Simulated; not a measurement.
# Cu2Ga2Se4, PBEsol with spin-orbit coupling: a self-consistent calculation at fixed positions

Program: an electronic-structure code (development build), plane waves with its own PAW datasets. The cell is a known structure type with other elements put in, at an estimated volume. It was generated, and needn't be a real material.

## Input

Lengths are in Å, energies in eV and positions fractional. Keys for the starting density, mixing and convergence are left out.

```yaml
crystal:
  lattice:
    - [0.0, 5.567512, 0.0]
    - [5.567512, 0.0, 0.0]
    - [2.783756, 2.783756, -5.45202]
  atoms:
    - { symbol: Cu, position: [0.0, 0.0, 0.0] }
    - { symbol: Cu, position: [0.75, 0.25, 0.5] }
    - { symbol: Ga, position: [0.5, 0.5, 0.0] }
    - { symbol: Ga, position: [0.25, 0.75, 0.5] }
    - { symbol: Se, position: [0.375, 0.397, 0.75] }
    - { symbol: Se, position: [0.603, 0.125, 0.25] }
    - { symbol: Se, position: [0.875, 0.853, 0.75] }
    - { symbol: Se, position: [0.147, 0.625, 0.25] }
kpoints:
  mp_grid: { grid: [4, 4, 4], shift: [0.0, 0.0, 0.5] }
magnetization:
  noncollinear: true
  spin_orbit: true
scf:
  occupations: { method: fermi_dirac }
hamiltonian:
  pseudopotentials: { kind: paw_fr }
  xc: pbesol
basis:
  ecutwfc: 420
```

## Result

- Free energy: -42365.3339 eV per cell, -5295.6667 eV per atom (its zero depends on the PAW datasets)
- Energy extrapolated to zero smearing: -42365.3337 eV per cell
- Valence electrons: 128
- k-points at the start of the run: 11
- Spin: spinor wavefunctions, with every site's spin moment under 0.01 μB

Electrons near each atom are the smooth valence density's integral over a sphere (radii in Å: Cu 1.40, Ga 1.40, Se 1.40). The spheres may overlap, only waves up to 11 Å⁻¹ are summed, and the values aren't ionic charges.

| Atom | Electrons |
|---|---|
| Cu 1 | 18.50 |
| Cu 2 | 18.50 |
| Ga 3 | 12.42 |
| Ga 4 | 12.42 |
| Se 5 | 15.22 |
| Se 6 | 15.22 |
| Se 7 | 15.22 |
| Se 8 | 15.22 |

Long-wave Fourier components of the smooth valence density, as its integral over the cell times exp(-iG·r), in electrons:

| h k l | d, Å | Re | Im |
|---|---|---|---|
| 0 1 0 | 4.958 | 3.37 | -3.37 |
| 0 1 1 | 4.958 | 3.37 | 3.37 |
| 1 0 0 | 4.958 | 3.37 | 3.37 |
| 1 0 1 | 4.958 | 3.37 | -3.37 |
| 1 1 0 | 3.192 | 48.6 | 44.8 |
| 1 1 2 | 3.192 | 48.6 | -44.8 |
| 1 -1 1 | 3.192 | 48.6 | 44.8 |
| 1 -1 -1 | 3.192 | 48.6 | -44.8 |
| 0 1 2 | 3.043 | 7.76 | -7.76 |
| 0 1 -1 | 3.043 | 7.76 | 7.76 |
| 1 0 2 | 3.043 | 7.76 | 7.76 |
| 1 0 -1 | 3.043 | 7.76 | -7.76 |
| 0 2 1 | 2.784 | 4.92 | 0.00 |
| 2 0 1 | 2.784 | 4.92 | 0.00 |

This state isn't known to be the ground state.
